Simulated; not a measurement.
# Ga4Ca2Al4, a composed functional: a self-consistent calculation at fixed positions

Program: an electronic-structure code (development build), plane waves with its own PAW datasets. The cell is disordered. It was generated, and needn't be a real material.

## Input

Lengths are in Å, energies in eV and positions fractional. Keys for the starting density, mixing and convergence are left out.

```yaml
crystal:
  lattice:
    - [5.917244, -0.835833, -1.450928]
    - [-1.151962, 6.49821, -0.794922]
    - [0.052793, 1.185953, 5.345176]
  atoms:
    - { symbol: Ga, position: [0.61773, 0.237074, 0.227531] }
    - { symbol: Ga, position: [0.462836, 0.523945, 0.898853] }
    - { symbol: Ga, position: [0.466094, 0.83259, 0.161547] }
    - { symbol: Ga, position: [0.613803, 0.941799, 0.733013] }
    - { symbol: Ca, position: [0.24939, 0.413977, 0.370545] }
    - { symbol: Ca, position: [0.951937, 0.738854, 0.08058] }
    - { symbol: Al, position: [0.193952, 0.158863, 0.944913] }
    - { symbol: Al, position: [0.84087, 0.325871, 0.855179] }
    - { symbol: Al, position: [0.735663, 0.637677, 0.548307] }
    - { symbol: Al, position: [0.037473, 0.986996, 0.519403] }
kpoints:
  mp_grid: { grid: [3, 3, 4], shift: [0.0, 0.0, 0.0] }
magnetization:
  spin_polarized: false
scf:
  occupations: { method: gaussian, width: 0.0158 }
  lower_state_search: "off"
hamiltonian:
  pseudopotentials: { kind: paw }
  xc: { exchange: { b88: 0.24, pbe: 0.76 }, correlation: vwn5 }
basis:
  ecutwfc: 420
```

## Result

- Free energy: -21163.6032 eV per cell, -2116.3603 eV per atom (its zero depends on the PAW datasets)
- Energy extrapolated to zero smearing: -21163.6024 eV per cell
- Valence electrons: 84
- k-points at the start of the run: 19
- Spin: not polarised

Electrons near each atom are the smooth valence density's integral over a sphere (radii in Å: Ga 1.40, Ca 1.40, Al 1.40). The spheres may overlap, only waves up to 11 Å⁻¹ are summed, and the values aren't ionic charges.

| Atom | Electrons |
|---|---|
| Ga 1 | 12.04 |
| Ga 2 | 12.15 |
| Ga 3 | 12.11 |
| Ga 4 | 11.99 |
| Ca 5 | 8.60 |
| Ca 6 | 8.64 |
| Al 7 | 2.22 |
| Al 8 | 2.10 |
| Al 9 | 2.20 |
| Al 10 | 2.05 |

Long-wave Fourier components of the smooth valence density, as its integral over the cell times exp(-iG·r), in electrons:

| h k l | d, Å | Re | Im |
|---|---|---|---|
| 0 1 0 | 6.395 | -0.75 | 6.71 |
| 1 0 0 | 5.753 | -28.5 | 5.82 |
| 0 0 1 | 5.299 | 16.4 | -9.69 |
| 1 -1 0 | 4.958 | -1.74 | 12.1 |
| 1 0 -1 | 4.454 | -2.98 | 2.27 |
| 0 1 1 | 4.136 | -8.63 | 12.6 |
| 1 -1 -1 | 4.108 | 11.3 | -14.8 |
| 0 1 -1 | 4.027 | 2.53 | 7.50 |
| 1 1 0 | 3.817 | -1.91 | 11.8 |
| 1 0 1 | 3.508 | -12.5 | 2.28 |
| 1 1 -1 | 3.325 | 4.38 | 0.87 |
| 1 -1 1 | 3.274 | -8.57 | 6.87 |
| 0 2 0 | 3.198 | -1.42 | 13.8 |
| 1 -2 0 | 3.162 | -10.8 | 1.79 |

This state isn't known to be the ground state.
